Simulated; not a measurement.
# SmHBr, r2SCAN: a self-consistent calculation at fixed positions

Program: an electronic-structure code (development build), plane waves with its own PAW datasets. The system is an isolated atom, molecule or cluster in a periodic box.

## Input

Lengths are in Å, energies in eV and positions fractional. Keys for the starting density, mixing and convergence are left out.

```yaml
crystal:
  lattice:
    - [16.138172, 0.0, 0.0]
    - [0.0, 16.138172, 0.0]
    - [0.0, 0.0, 16.138172]
  atoms:
    - { symbol: Sm, position: [0.5, 0.5, 0.5], spin: 5 }
    - { symbol: H, position: [0.61442579, 0.5, 0.579380663] }
    - { symbol: Br, position: [0.344945884, 0.5, 0.607565772] }
kpoints:
  mp_grid: { grid: [1, 1, 1], shift: [0.0, 0.0, 0.0] }
magnetization:
  spin_polarized: true
scf:
  occupations: { method: fermi_dirac, width: 0.05 }
hamiltonian:
  pseudopotentials: { kind: paw }
  xc: r2scan
basis:
  ecutwfc: 500
```

## Result

- Free energy: -11067.5001 eV per cell, -3689.1667 eV per atom (its zero depends on the PAW datasets)
- Energy extrapolated to zero smearing: -11067.5000 eV per cell
- Valence electrons: 24
- k-points at the start of the run: 1
- Spin: collinear
- Total spin moment of the cell: about 6.0 μB

Electrons near each atom are the smooth valence density's integral over a sphere (radii in Å: Sm 1.40, H 0.66, Br 1.40). The spheres may overlap, only waves up to 11 Å⁻¹ are summed, and the values aren't ionic charges. The spin moments are the program's own, from other spheres that don't overlap.

| Atom | Electrons | Spin moment, μB |
|---|---|---|
| Sm 1 | 13.73 | 5.69 |
| H 2 | 0.61 | -0.04 |
| Br 3 | 6.05 | -0.04 |

Long-wave Fourier components of the smooth valence density, as its integral over the cell times exp(-iG·r), in electrons:

| h k l | d, Å | Re | Im |
|---|---|---|---|
| 0 0 1 | 16.138 | -21.6 | 5.31 |
| 0 1 0 | 16.138 | -23.4 | 0.00 |
| 1 0 0 | 16.138 | -19.8 | -5.11 |
| 0 1 1 | 11.411 | 21.1 | -5.13 |
| 0 1 -1 | 11.411 | 21.1 | 5.13 |
| 1 0 1 | 11.411 | 21.5 | 0.71 |
| 1 0 -1 | 11.411 | 15.2 | 6.84 |
| 1 1 0 | 11.411 | 19.4 | 4.93 |
| 1 -1 0 | 11.411 | 19.4 | 4.93 |
| 1 1 1 | 9.317 | -21.0 | -0.68 |
| 1 1 -1 | 9.317 | -14.9 | -6.59 |
| 1 -1 1 | 9.317 | -21.0 | -0.68 |
| 1 -1 -1 | 9.317 | -14.9 | -6.59 |
| 0 0 2 | 8.069 | 16.0 | -7.65 |

This state isn't known to be the ground state.
